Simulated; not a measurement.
# Cr2S2, r2SCAN +U: a self-consistent calculation at fixed positions

Program: an electronic-structure code (development build), plane waves with its own PAW datasets. The cell is a known structure type with other elements put in, at an estimated volume. It was generated, and needn't be a real material.

## Input

Lengths are in Å, energies in eV and positions fractional. Keys for the starting density, mixing and convergence are left out.

```yaml
crystal:
  lattice:
    - [5.15298824, 2.57649412, 2.57649412]
    - [2.57649412, 5.15298824, 2.57649412]
    - [2.57649412, 2.57649412, 5.15298824]
  atoms:
    - { symbol: Cr, position: [0.0, 0.0, 0.0], spin: 4.0 }
    - { symbol: Cr, position: [0.5, 0.5, 0.5], spin: 4.0 }
    - { symbol: S, position: [0.25, 0.25, 0.25] }
    - { symbol: S, position: [0.75, 0.75, 0.75] }
kpoints:
  mp_grid: { grid: [6, 6, 6], shift: [0.5, 0.5, 0.5] }
magnetization:
  spin_polarized: true
scf:
  occupations: { method: fermi_dirac, width: 0.035 }
hamiltonian:
  pseudopotentials: { kind: paw }
  xc: r2scan
  hubbard:
    projectors: all-electron-ortho-atomic
    sites: [{ species: Cr, l: d, u_eff: 2.53 }]
basis:
  ecutwfc: 500
```

## Result

- Free energy: -8578.5057 eV per cell, -2144.6264 eV per atom (its zero depends on the PAW datasets)
- Energy extrapolated to zero smearing: -8578.5030 eV per cell
- Valence electrons: 40
- k-points at the start of the run: 28
- Spin: collinear
- Total spin moment of the cell: about 8.0 μB

Electrons near each atom are the smooth valence density's integral over a sphere (radii in Å: Cr 1.40, S 1.32). The spheres may overlap, only waves up to 11 Å⁻¹ are summed, and the values aren't ionic charges. The spin moments are the program's own, from other spheres that don't overlap.

| Atom | Electrons | Spin moment, μB |
|---|---|---|
| Cr 1 | 13.02 | 3.72 |
| Cr 2 | 13.02 | 3.72 |
| S 3 | 5.48 | -0.16 |
| S 4 | 5.48 | -0.16 |

Long-wave Fourier components of the smooth valence density, as the integral over the cell of the density times exp(-iG·r), in electrons:

| h k l | d, Å | Re | Im |
|---|---|---|---|
| 0 1 1 | 2.975 | 13.4 | 0.00 |
| 1 0 1 | 2.975 | 13.4 | 0.00 |
| 1 1 0 | 2.975 | 13.4 | 0.00 |
| 2 2 2 | 2.975 | 13.4 | 0.00 |
| 1 1 2 | 2.576 | 20.8 | 0.00 |
| 1 2 1 | 2.576 | 20.8 | 0.00 |
| 2 1 1 | 2.576 | 20.8 | 0.00 |
| 0 1 -1 | 1.822 | 13.0 | 0.00 |
| 3 2 3 | 1.822 | 13.0 | 0.00 |
| 3 3 2 | 1.822 | 13.0 | 0.00 |
| 1 0 -1 | 1.822 | 13.0 | 0.00 |
| 1 -1 0 | 1.822 | 13.0 | 0.00 |
| 2 3 3 | 1.822 | 13.0 | 0.00 |
| 0 0 2 | 1.554 | 9.69 | 0.00 |

This state isn't known to be the ground state.
